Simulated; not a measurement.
# O3Sn2K2, PBE0: a self-consistent calculation at fixed positions

Program: an electronic-structure code (development build), plane waves with its own PAW datasets. The cell is strained, with displaced atoms. It was generated, and needn't be a real material.

## Input

Lengths are in Å, energies in eV and positions fractional. Keys for the starting density, mixing and convergence are left out.

```yaml
crystal:
  lattice:
    - [3.101346, 1.805261, 4.769741]
    - [-3.065037, 1.787052, 4.753533]
    - [0.002385, -3.48129, 4.721364]
  atoms:
    - { symbol: O, position: [0.982024, 0.983573, 0.50485] }
    - { symbol: O, position: [0.48662, 0.998856, 0.966165] }
    - { symbol: O, position: [0.966035, 0.516061, 0.007309] }
    - { symbol: Sn, position: [0.213777, 0.247942, 0.253441] }
    - { symbol: Sn, position: [0.790294, 0.713008, 0.768216] }
    - { symbol: K, position: [0.990229, 0.014389, 0.999385] }
    - { symbol: K, position: [0.52347, 0.493621, 0.48569] }
kpoints:
  mp_grid: { grid: [2, 2, 2], shift: [0, 0, 0] }
magnetization:
  spin_polarized: false
scf:
  occupations: { method: fermi_dirac, width: 0.0915 }
hamiltonian:
  pseudopotentials: { kind: paw }
  xc: pbe0
basis:
  ecutwfc: 420
```

## Result

The hybrid ran on the mesh above. Its free energy and density were then corrected to a 4×4×4 mesh, by adding the change that a PBE run showed between the two meshes.

- Free energy: -16836.0146 eV per cell, -2405.1449 eV per atom (its zero depends on the PAW datasets)
- Valence electrons: 64
- k-points at the start of the run: 8
- Spin: not polarised

Electrons near each atom are the smooth valence density's integral over a sphere (radii in Å: O 0.95, Sn 1.40, K 1.40). The spheres may overlap, only waves up to 11 Å⁻¹ are summed, and the values aren't ionic charges.

| Atom | Electrons |
|---|---|
| O 1 | 5.71 |
| O 2 | 5.61 |
| O 3 | 5.87 |
| Sn 4 | 12.18 |
| Sn 5 | 12.92 |
| K 6 | 7.84 |
| K 7 | 7.83 |

Long-wave Fourier components of the smooth valence density, as its integral over the cell times exp(-iG·r), in electrons:

| h k l | d, Å | Re | Im |
|---|---|---|---|
| 1 0 0 | 5.019 | 10.6 | 2.79 |
| 0 1 0 | 4.981 | 3.17 | 0.00 |
| 0 0 1 | 4.924 | 6.40 | 0.50 |
| 1 1 1 | 4.748 | -19.8 | -3.29 |
| 1 1 0 | 4.271 | -12.8 | -3.09 |
| 1 0 1 | 4.251 | -12.1 | 0.46 |
| 0 1 1 | 4.246 | -12.9 | 0.70 |
| 1 -1 0 | 3.083 | 21.3 | -4.13 |
| 1 0 -1 | 3.063 | 21.7 | 1.09 |
| 0 1 -1 | 3.048 | 21.5 | 1.06 |
| 2 1 1 | 2.979 | 20.1 | -1.07 |
| 1 2 1 | 2.962 | 21.5 | -0.69 |
| 1 1 2 | 2.931 | 21.3 | -1.71 |
| 1 -1 -1 | 2.617 | -16.4 | 1.09 |

This state isn't known to be the ground state.
